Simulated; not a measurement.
# MnCl2F2H4, a composed functional: a self-consistent calculation at fixed positions

Program: an electronic-structure code (development build), plane waves with its own PAW datasets. The cell is a known structure type with other elements put in, at an estimated volume. It was generated, and needn't be a real material.

## Input

Lengths are in Å, energies in eV and positions fractional. Keys for the starting density, mixing and convergence are left out.

```yaml
crystal:
  lattice:
    - [3.771491, 4.479569, 0.0]
    - [3.771491, -4.479569, 0.0]
    - [0.566452, 0.0, -3.714804]
  atoms:
    - { symbol: Mn, position: [0.0, 0.0, 0.0] }
    - { symbol: Cl, position: [0.24089, 0.24089, 0.4415] }
    - { symbol: Cl, position: [0.75911, 0.75911, 0.5585] }
    - { symbol: F, position: [0.24432, 0.75568, 0.0] }
    - { symbol: F, position: [0.75568, 0.24432, 0.0] }
    - { symbol: H, position: [0.408189, 0.786764, 0.889308] }
    - { symbol: H, position: [0.213236, 0.591811, 0.110692] }
    - { symbol: H, position: [0.591811, 0.213236, 0.110692] }
    - { symbol: H, position: [0.786764, 0.408189, 0.889308] }
kpoints:
  mp_grid: { grid: [3, 3, 5], shift: [0.5, 0.5, 0.0] }
magnetization:
  spin_polarized: false
scf:
  occupations: { method: fermi_dirac, width: 0.0495 }
  lower_state_search: "off"
hamiltonian:
  pseudopotentials: { kind: paw }
  xc: { exchange: r2scan, correlation: pbe }
basis:
  ecutwfc: 500
```

## Result

- Free energy: -7747.3104 eV per cell, -860.8123 eV per atom (its zero depends on the PAW datasets)
- Energy extrapolated to zero smearing: -7747.2979 eV per cell
- Valence electrons: 47
- k-points at the start of the run: 16
- Spin: not polarised

Electrons near each atom are the smooth valence density's integral over a sphere (radii in Å: Mn 1.40, Cl 1.28, F 0.96, H 0.66). The spheres may overlap, only waves up to 11 Å⁻¹ are summed, and the values aren't ionic charges.

| Atom | Electrons |
|---|---|
| Mn 1 | 14.17 |
| Cl 2 | 6.21 |
| Cl 3 | 6.21 |
| F 4 | 6.94 |
| F 5 | 6.94 |
| H 6 | 0.93 |
| H 7 | 0.93 |
| H 8 | 0.93 |
| H 9 | 0.93 |

Long-wave Fourier components of the smooth valence density, as its integral over the cell times exp(-iG·r), in electrons:

| h k l | d, Å | Re | Im |
|---|---|---|---|
| 0 1 0 | 5.731 | 13.6 | 0.00 |
| 1 0 0 | 5.731 | 13.6 | 0.00 |
| 1 -1 0 | 4.480 | 8.87 | 0.00 |
| 1 1 0 | 3.728 | 15.0 | 0.00 |
| 0 0 1 | 3.715 | 16.6 | 0.00 |
| 0 1 1 | 3.296 | 7.42 | 0.00 |
| 1 0 1 | 3.296 | 7.42 | 0.00 |
| 0 1 -1 | 2.965 | 12.8 | 0.00 |
| 1 0 -1 | 2.965 | 12.8 | 0.00 |
| 0 2 0 | 2.866 | -7.09 | 0.00 |
| 2 0 0 | 2.866 | -7.09 | 0.00 |
| 1 -1 1 | 2.860 | -7.19 | 0.00 |
| 1 -1 -1 | 2.860 | -7.19 | 0.00 |
| 1 1 1 | 2.856 | 27.7 | 0.00 |

This state isn't known to be the ground state.
